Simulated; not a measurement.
# HoSi2, PBE: a self-consistent calculation at fixed positions

Program: an electronic-structure code (development build), plane waves with its own PAW datasets. The cell is a known structure type with other elements put in, then strained and with its atoms displaced. It was generated, and needn't be a real material.

## Input

Lengths are in Å, energies in eV and positions fractional. Keys for the starting density, mixing and convergence are left out.

```yaml
crystal:
  lattice:
    - [1.975823, 3.410009, -0.002351]
    - [-1.966522, 3.404639, 0.000284]
    - [-0.002864, -0.001297, 4.278119]
  atoms:
    - { symbol: Ho, position: [0.933758, 0.052659, 0.990859] }
    - { symbol: Si, position: [0.322296, 0.336128, 0.495152] }
    - { symbol: Si, position: [0.577386, 0.749491, 0.520991] }
kpoints:
  mp_grid: { grid: [5, 5, 4], shift: [0.5, 0.0, 0.0] }
magnetization:
  spin_polarized: false
scf:
  occupations: { method: fermi_dirac }
  lower_state_search: "off"
hamiltonian:
  pseudopotentials: { kind: paw }
  xc: pbe
basis:
  ecutwfc: 420
```

## Result

- Free energy: -12589.5705 eV per cell, -4196.5235 eV per atom (its zero depends on the PAW datasets)
- Energy extrapolated to zero smearing: -12589.2614 eV per cell
- Valence electrons: 29
- k-points at the start of the run: 51
- Spin: not polarised

Electrons near each atom are the smooth valence density's integral over a sphere (radii in Å: Ho 1.40, Si 1.40). The spheres may overlap, only waves up to 11 Å⁻¹ are summed, and the values aren't ionic charges.

| Atom | Electrons |
|---|---|
| Ho 1 | 18.99 |
| Si 2 | 3.82 |
| Si 3 | 3.82 |

Long-wave Fourier components of the smooth valence density, as its integral over the cell times exp(-iG·r), in electrons:

| h k l | d, Å | Re | Im |
|---|---|---|---|
| 0 0 1 | 4.278 | 12.2 | 1.18 |
| 1 0 0 | 3.417 | 11.4 | 5.30 |
| 0 1 0 | 3.408 | 13.2 | -4.59 |
| 1 1 0 | 3.407 | 13.1 | 1.19 |
| 1 0 -1 | 2.672 | 12.7 | 4.78 |
| 1 0 1 | 2.668 | 12.0 | 5.93 |
| 0 1 1 | 2.667 | 12.1 | -3.41 |
| 1 1 -1 | 2.666 | 13.1 | 0.41 |
| 0 1 -1 | 2.665 | 11.9 | -4.80 |
| 1 1 1 | 2.664 | 13.2 | 1.77 |
| 0 0 2 | 2.139 | 10.4 | 1.12 |
| 1 -1 0 | 1.971 | 6.73 | 6.25 |
| 2 1 0 | 1.970 | 8.10 | 4.44 |
| 1 2 0 | 1.966 | 8.85 | -2.22 |

This state isn't known to be the ground state.
